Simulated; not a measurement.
# F6ScTl2Ti, BLYP: a self-consistent calculation at fixed positions

Program: an electronic-structure code (development build), plane waves with its own PAW datasets. The cell is a known structure type with other elements put in, at an estimated volume. It was generated, and needn't be a real material.

## Input

Lengths are in Å, energies in eV and positions fractional. Keys for the starting density, mixing and convergence are left out.

```yaml
crystal:
  lattice:
    - [0.0, 4.34551248, 4.34551248]
    - [4.34551248, 0.0, 4.34551248]
    - [4.34551248, 4.34551248, 0.0]
  atoms:
    - { symbol: F, position: [0.773, 0.227, 0.227] }
    - { symbol: F, position: [0.227, 0.773, 0.227] }
    - { symbol: F, position: [0.227, 0.773, 0.773] }
    - { symbol: F, position: [0.773, 0.227, 0.773] }
    - { symbol: F, position: [0.227, 0.227, 0.773] }
    - { symbol: F, position: [0.773, 0.773, 0.227] }
    - { symbol: Sc, position: [0.5, 0.5, 0.5] }
    - { symbol: Tl, position: [0.25, 0.25, 0.25] }
    - { symbol: Tl, position: [0.75, 0.75, 0.75] }
    - { symbol: Ti, position: [0.0, 0.0, 0.0] }
kpoints:
  mp_grid: { grid: [4, 4, 4], shift: [0.0, 0.0, 0.0] }
magnetization:
  spin_polarized: false
scf:
  occupations: { method: fermi_dirac, width: 0.0221 }
  lower_state_search: "off"
hamiltonian:
  pseudopotentials: { kind: paw }
  xc: blyp
basis:
  ecutwfc: 420
```

## Result

- Free energy: -32465.5876 eV per cell, -3246.5588 eV per atom (its zero depends on the PAW datasets)
- Energy extrapolated to zero smearing: -32465.5721 eV per cell
- Valence electrons: 91
- k-points at the start of the run: 8
- Spin: not polarised

Electrons near each atom are the smooth valence density's integral over a sphere (radii in Å: F 0.96, Sc 1.40, Tl 1.40, Ti 1.40). The spheres may overlap, only waves up to 11 Å⁻¹ are summed, and the values aren't ionic charges.

| Atom | Electrons |
|---|---|
| F 1 | 6.71 |
| F 2 | 6.71 |
| F 3 | 6.71 |
| F 4 | 6.71 |
| F 5 | 6.71 |
| F 6 | 6.71 |
| Sc 7 | 9.32 |
| Tl 8 | 11.15 |
| Tl 9 | 11.15 |
| Ti 10 | 11.64 |

Long-wave Fourier components of the smooth valence density, as its integral over the cell times exp(-iG·r), in electrons:

| h k l | d, Å | Re | Im |
|---|---|---|---|
| 0 0 1 | 5.018 | 6.64 | 0.00 |
| 0 1 0 | 5.018 | 6.64 | 0.00 |
| 1 0 0 | 5.018 | 6.64 | 0.00 |
| 1 1 1 | 5.018 | 6.64 | 0.00 |
| 0 1 1 | 4.346 | 11.4 | 0.00 |
| 1 0 1 | 4.346 | 11.4 | 0.00 |
| 1 1 0 | 4.346 | 11.4 | 0.00 |
| 1 2 1 | 3.073 | 17.8 | 0.00 |
| 2 1 1 | 3.073 | 17.8 | 0.00 |
| 0 1 -1 | 3.073 | 17.8 | 0.00 |
| 1 0 -1 | 3.073 | 17.8 | 0.00 |
| 1 1 2 | 3.073 | 17.8 | 0.00 |
| 1 -1 0 | 3.073 | 17.8 | 0.00 |
| 0 1 2 | 2.620 | -0.48 | 0.00 |

This state isn't known to be the ground state.
